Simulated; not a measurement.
# DyH2, PBE: a self-consistent calculation at fixed positions

Program: an electronic-structure code (development build), plane waves with its own PAW datasets. The cell matches entry 9009011 of the Crystallography Open Database, at 1.045 times its volume per atom.

## Input

Lengths are in Å, energies in eV and positions fractional. Keys for the starting density, mixing and convergence are left out.

```yaml
crystal:
  lattice:
    - [0.0, 2.638737, 2.638737]
    - [2.638737, 0.0, 2.638737]
    - [2.638737, 2.638737, 0.0]
  atoms:
    - { symbol: Dy, position: [0.0, 0.0, 0.0] }
    - { symbol: H, position: [0.25, 0.25, 0.25] }
    - { symbol: H, position: [0.75, 0.75, 0.75] }
kpoints:
  mp_grid: { grid: [6, 6, 6], shift: [0.0, 0.0, 0.0] }
magnetization:
  spin_polarized: false
scf:
  occupations: { method: fermi_dirac }
  lower_state_search: "off"
hamiltonian:
  pseudopotentials: { kind: paw }
  xc: pbe
basis:
  ecutwfc: 420
```

## Result

- Free energy: -10635.4428 eV per cell, -3545.1476 eV per atom (its zero depends on the PAW datasets)
- Energy extrapolated to zero smearing: -10635.0695 eV per cell
- Valence electrons: 22
- k-points at the start of the run: 16
- Spin: not polarised

Electrons near each atom are the smooth valence density's integral over a sphere (radii in Å: Dy 1.40, H 0.66). The spheres may overlap, only waves up to 11 Å⁻¹ are summed, and the values aren't ionic charges.

| Atom | Electrons |
|---|---|
| Dy 1 | 17.91 |
| H 2 | 0.69 |
| H 3 | 0.69 |

Long-wave Fourier components of the smooth valence density, as its integral over the cell times exp(-iG·r), in electrons:

| h k l | d, Å | Re | Im |
|---|---|---|---|
| 0 0 1 | 3.047 | 12.8 | 0.00 |
| 0 1 0 | 3.047 | 12.8 | 0.00 |
| 1 0 0 | 3.047 | 12.8 | 0.00 |
| 1 1 1 | 3.047 | 12.8 | 0.00 |
| 0 1 1 | 2.639 | 10.1 | 0.00 |
| 1 0 1 | 2.639 | 10.1 | 0.00 |
| 1 1 0 | 2.639 | 10.1 | 0.00 |
| 1 2 1 | 1.866 | 8.82 | 0.00 |
| 2 1 1 | 1.866 | 8.82 | 0.00 |
| 0 1 -1 | 1.866 | 8.82 | 0.00 |
| 1 0 -1 | 1.866 | 8.82 | 0.00 |
| 1 1 2 | 1.866 | 8.82 | 0.00 |
| 1 -1 0 | 1.866 | 8.82 | 0.00 |
| 0 1 2 | 1.591 | 6.16 | 0.00 |

This state isn't known to be the ground state.
